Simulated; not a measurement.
# BaO, r2SCAN: a self-consistent calculation at fixed positions

Program: an electronic-structure code (development build), plane waves with its own PAW datasets. The system is an isolated atom, molecule or cluster in a periodic box.

## Input

Lengths are in Å, energies in eV and positions fractional. Keys for the starting density, mixing and convergence are left out.

```yaml
crystal:
  lattice:
    - [12.193964, 0.0, 0.0]
    - [0.0, 12.77813, 0.0]
    - [0.0, 0.0, 12.767209]
  atoms:
    - { symbol: Ba, position: [0.056739, 0.236135, 0.236672] }
    - { symbol: O, position: [0.102828, 0.523033, 0.299032] }
kpoints:
  mp_grid: { grid: [1, 1, 1], shift: [0.0, 0.0, 0.0] }
magnetization:
  spin_polarized: false
scf:
  occupations: { method: fermi_dirac }
  lower_state_search: "off"
hamiltonian:
  pseudopotentials: { kind: paw }
  xc: r2scan
basis:
  ecutwfc: 500
```

## Result

- Free energy: -6526.1223 eV per cell, -3263.0611 eV per atom (its zero depends on the PAW datasets)
- Energy extrapolated to zero smearing: -6525.9506 eV per cell
- Valence electrons: 16
- k-points at the start of the run: 1
- Spin: not polarised

Electrons near each atom are the smooth valence density's integral over a sphere (radii in Å: Ba 1.40, O 0.95). The spheres may overlap, only waves up to 11 Å⁻¹ are summed, and the values aren't ionic charges.

| Atom | Electrons |
|---|---|
| Ba 1 | 7.20 |
| O 2 | 5.24 |

Long-wave Fourier components of the smooth valence density, as its integral over the cell times exp(-iG·r), in electrons:

| h k l | d, Å | Re | Im |
|---|---|---|---|
| 0 1 0 | 12.778 | -5.65 | -7.67 |
| 0 0 1 | 12.767 | -1.23 | -14.8 |
| 1 0 0 | 12.194 | 13.2 | -6.90 |
| 0 1 1 | 9.032 | -5.15 | 4.30 |
| 0 1 -1 | 9.032 | 9.13 | -6.23 |
| 1 1 0 | 8.822 | -6.55 | -3.23 |
| 1 -1 0 | 8.822 | -2.09 | 10.3 |
| 1 0 1 | 8.818 | -7.30 | -11.4 |
| 1 0 -1 | 8.818 | 5.53 | 13.2 |
| 1 1 1 | 7.258 | -1.87 | 4.17 |
| 1 1 -1 | 7.258 | 4.21 | -8.07 |
| 1 -1 1 | 7.258 | 11.5 | 1.60 |
| 1 -1 -1 | 7.258 | -7.69 | -2.26 |
| 0 2 0 | 6.389 | -1.14 | -3.01 |

This state isn't known to be the ground state.
